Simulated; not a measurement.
# Nb7S9C4, r2SCAN: a self-consistent calculation at fixed positions

Program: an electronic-structure code (development build), plane waves with its own PAW datasets. The cell is a crystal's, with a point defect. It was generated, and needn't be a real material.

## Input

Lengths are in Å, energies in eV and positions fractional. Keys for the starting density, mixing and convergence are left out.

```yaml
crystal:
  lattice:
    - [2.998144, 5.406472, 0.141997]
    - [-3.191101, 5.517877, 0.41607]
    - [-0.323129, -1.403048, 8.776443]
  atoms:
    - { symbol: Nb, position: [0.194426, 0.201205, 0.125901] }
    - { symbol: Nb, position: [0.195029, 0.687851, 0.125464] }
    - { symbol: Nb, position: [0.669143, 0.179017, 0.136764] }
    - { symbol: Nb, position: [0.687982, 0.669574, 0.139461] }
    - { symbol: S, position: [0.292882, 0.313341, 0.876624] }
    - { symbol: Nb, position: [0.297427, 0.82175, 0.881978] }
    - { symbol: Nb, position: [0.831991, 0.31655, 0.879218] }
    - { symbol: Nb, position: [0.808484, 0.816205, 0.87194] }
    - { symbol: S, position: [0.10371, 0.127452, 0.679813] }
    - { symbol: S, position: [0.101155, 0.616927, 0.684034] }
    - { symbol: S, position: [0.589658, 0.144404, 0.684263] }
    - { symbol: S, position: [0.64107, 0.606172, 0.676644] }
    - { symbol: S, position: [0.372462, 0.398759, 0.31312] }
    - { symbol: S, position: [0.357852, 0.917581, 0.306898] }
    - { symbol: S, position: [0.902624, 0.372461, 0.306045] }
    - { symbol: S, position: [0.867462, 0.901632, 0.302611] }
    - { symbol: C, position: [0.007702, 0.981869, 0.983089] }
    - { symbol: C, position: [0.985201, 0.497564, 0.99152] }
    - { symbol: C, position: [0.490065, 0.003271, 0.0009] }
    - { symbol: C, position: [0.505494, 0.517948, 0.997784] }
kpoints:
  mp_grid: { grid: [4, 4, 2], shift: [0.5, 0.0, 0.0] }
magnetization:
  spin_polarized: false
scf:
  occupations: { method: methfessel_paxton, width: 0.0777 }
  lower_state_search: "off"
hamiltonian:
  pseudopotentials: { kind: paw }
  xc: r2scan
total_charge: -1
basis:
  ecutwfc: 500
```

## Result

- Free energy: -41094.9605 eV per cell, -2054.7480 eV per atom (its zero depends on the PAW datasets)
- Energy extrapolated to zero smearing: -41094.9605 eV per cell
- Valence electrons: 162
- k-points at the start of the run: 16
- Spin: not polarised

Electrons near each atom are the smooth valence density's integral over a sphere (radii in Å: Nb 1.40, S 1.32, C 1.06). The spheres may overlap, only waves up to 11 Å⁻¹ are summed, and the values aren't ionic charges.

| Atom | Electrons |
|---|---|
| Nb 1 | 12.35 |
| Nb 2 | 12.12 |
| Nb 3 | 12.09 |
| Nb 4 | 12.11 |
| S 5 | 5.62 |
| Nb 6 | 12.34 |
| Nb 7 | 12.15 |
| Nb 8 | 12.01 |
| S 9 | 5.43 |
| S 10 | 5.42 |
| S 11 | 5.39 |
| S 12 | 5.43 |
| S 13 | 5.67 |
| S 14 | 5.66 |
| S 15 | 5.74 |
| S 16 | 5.79 |
| C 17 | 4.46 |
| C 18 | 4.40 |
| C 19 | 4.25 |
| C 20 | 4.29 |

Long-wave Fourier components of the smooth valence density, as its integral over the cell times exp(-iG·r), in electrons:

| h k l | d, Å | Re | Im |
|---|---|---|---|
| 0 0 1 | 8.814 | 59.7 | -6.44 |
| 0 1 0 | 5.476 | 1.24 | 3.17 |
| 1 1 0 | 5.433 | 0.82 | -5.08 |
| 1 0 0 | 5.262 | 3.89 | 3.23 |
| 1 1 -1 | 4.870 | -1.48 | -6.01 |
| 1 0 -1 | 4.784 | 6.02 | -3.71 |
| 0 1 1 | 4.688 | -2.56 | 5.77 |
| 0 1 -1 | 4.616 | 5.30 | 3.12 |
| 1 1 1 | 4.413 | 5.65 | -1.49 |
| 0 0 2 | 4.407 | -12.4 | -5.95 |
| 1 0 1 | 4.292 | -1.93 | 6.19 |
| 1 1 -2 | 3.623 | -2.91 | -5.80 |
| 1 0 -2 | 3.603 | 3.59 | -8.65 |
| 0 1 2 | 3.462 | -4.78 | 5.45 |

This state isn't known to be the ground state.
